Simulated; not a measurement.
# PrP2Mn2, a composed functional: a self-consistent calculation at fixed positions

Program: an electronic-structure code (development build), plane waves with its own PAW datasets. The cell is a known structure type with other elements put in, then strained and with its atoms displaced. It was generated, and needn't be a real material.

## Input

Lengths are in Å, energies in eV and positions fractional. Keys for the starting density, mixing and convergence are left out.

```yaml
crystal:
  lattice:
    - [-0.018916, 3.975899, 0.019199]
    - [4.00864, -0.018916, 0.008833]
    - [1.980573, 1.947433, -6.436495]
  atoms:
    - { symbol: Pr, position: [0.957743, 0.05707, 0.014248] }
    - { symbol: P, position: [0.337606, 0.384399, 0.269369] }
    - { symbol: P, position: [0.616547, 0.686484, 0.774432] }
    - { symbol: Mn, position: [0.770931, 0.174752, 0.540227] }
    - { symbol: Mn, position: [0.190877, 0.734841, 0.50722] }
kpoints:
  mp_grid: { grid: [5, 5, 3], shift: [0.0, 0.0, 0.0] }
magnetization:
  spin_polarized: false
scf:
  occupations: { method: fermi_dirac }
  lower_state_search: "off"
hamiltonian:
  pseudopotentials: { kind: paw }
  xc: { exchange: { rpbe: 0.29, rpw86: 0.71 }, correlation: lda }
basis:
  ecutwfc: 420
```

## Result

- Free energy: -16497.9353 eV per cell, -3299.5871 eV per atom (its zero depends on the PAW datasets)
- Energy extrapolated to zero smearing: -16497.5998 eV per cell
- Valence electrons: 53
- k-points at the start of the run: 38
- Spin: not polarised

Electrons near each atom are the smooth valence density's integral over a sphere (radii in Å: Pr 1.40, P 1.39, Mn 1.40). The spheres may overlap, only waves up to 11 Å⁻¹ are summed, and the values aren't ionic charges.

| Atom | Electrons |
|---|---|
| Pr 1 | 10.36 |
| P 2 | 4.54 |
| P 3 | 4.73 |
| Mn 4 | 14.60 |
| Mn 5 | 14.39 |

Long-wave Fourier components of the smooth valence density, as its integral over the cell times exp(-iG·r), in electrons:

| h k l | d, Å | Re | Im |
|---|---|---|---|
| 0 0 1 | 6.450 | -16.5 | 3.11 |
| 0 1 0 | 3.833 | 8.16 | -0.69 |
| 0 1 1 | 3.823 | 0.41 | -1.92 |
| 1 0 0 | 3.810 | 9.59 | 2.20 |
| 1 0 1 | 3.789 | -5.26 | 1.53 |
| 0 0 2 | 3.225 | 22.3 | -6.19 |
| 0 1 -1 | 2.939 | 2.60 | -4.28 |
| 1 0 -1 | 2.933 | 4.71 | 1.81 |
| 0 1 2 | 2.926 | 5.92 | -3.70 |
| 1 0 2 | 2.905 | 16.4 | -1.43 |
| 1 -1 0 | 2.836 | -10.7 | 7.26 |
| 1 1 1 | 2.809 | -11.1 | -6.61 |
| 1 -1 -1 | 2.600 | 21.5 | 2.73 |
| 1 -1 1 | 2.593 | 19.1 | -2.79 |

This state isn't known to be the ground state.
